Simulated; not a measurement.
# Na4H4, PBE: a self-consistent calculation at fixed positions

Program: an electronic-structure code (development build), plane waves with its own PAW datasets. The cell is strained, with displaced atoms. It was generated, and needn't be a real material.

## Input

Lengths are in Å, energies in eV and positions fractional. Keys for the starting density, mixing and convergence are left out.

```yaml
crystal:
  lattice:
    - [-2.421681, 4.893857, 2.473188]
    - [2.336082, -2.500356, 4.96763]
    - [2.473446, 2.505793, -0.065963]
  atoms:
    - { symbol: Na, position: [0.014238, 0.014631, 0.956041] }
    - { symbol: Na, position: [0.039546, 0.508344, 0.426803] }
    - { symbol: Na, position: [0.466692, 0.7262, 0.736922] }
    - { symbol: Na, position: [0.516532, 0.232865, 0.225876] }
    - { symbol: H, position: [0.237986, 0.378772, 0.878825] }
    - { symbol: H, position: [0.264876, 0.925233, 0.386473] }
    - { symbol: H, position: [0.748066, 0.132623, 0.6661] }
    - { symbol: H, position: [0.733344, 0.641487, 0.181888] }
kpoints:
  mp_grid: { grid: [3, 3, 5], shift: [0.5, 0.5, 0.5] }
magnetization:
  spin_polarized: false
scf:
  occupations: { method: fermi_dirac }
  lower_state_search: "off"
hamiltonian:
  pseudopotentials: { kind: paw }
  xc: pbe
basis:
  ecutwfc: 420
```

## Result

- Free energy: -6010.3392 eV per cell, -751.2924 eV per atom (its zero depends on the PAW datasets)
- Energy extrapolated to zero smearing: -6010.3392 eV per cell
- Valence electrons: 40
- k-points at the start of the run: 23
- Spin: not polarised

Electrons near each atom are the smooth valence density's integral over a sphere (radii in Å: Na 1.40, H 0.66). The spheres may overlap, only waves up to 11 Å⁻¹ are summed, and the values aren't ionic charges.

| Atom | Electrons |
|---|---|
| Na 1 | 8.26 |
| Na 2 | 8.26 |
| Na 3 | 8.27 |
| Na 4 | 8.28 |
| H 5 | 0.63 |
| H 6 | 0.63 |
| H 7 | 0.62 |
| H 8 | 0.60 |

Long-wave Fourier components of the smooth valence density, as its integral over the cell times exp(-iG·r), in electrons:

| h k l | d, Å | Re | Im |
|---|---|---|---|
| 0 1 0 | 5.959 | -0.12 | -0.59 |
| 1 0 0 | 5.672 | -0.21 | -3.44 |
| 1 -1 0 | 4.457 | -1.70 | 1.70 |
| 1 1 0 | 3.831 | 2.40 | 1.01 |
| 0 0 1 | 3.371 | 0.82 | -1.13 |
| 1 0 1 | 3.351 | 1.84 | 0.24 |
| 1 -1 1 | 3.029 | -0.91 | 3.07 |
| 0 2 0 | 2.979 | 0.59 | -5.39 |
| 0 1 1 | 2.943 | 0.00 | 0.53 |
| 0 1 -1 | 2.925 | 21.9 | -5.63 |
| 2 0 0 | 2.836 | 21.4 | -3.12 |
| 1 1 1 | 2.824 | 22.2 | 6.27 |
| 1 -2 0 | 2.818 | 22.6 | -3.77 |
| 2 -1 0 | 2.725 | 4.17 | 2.24 |

This state isn't known to be the ground state.
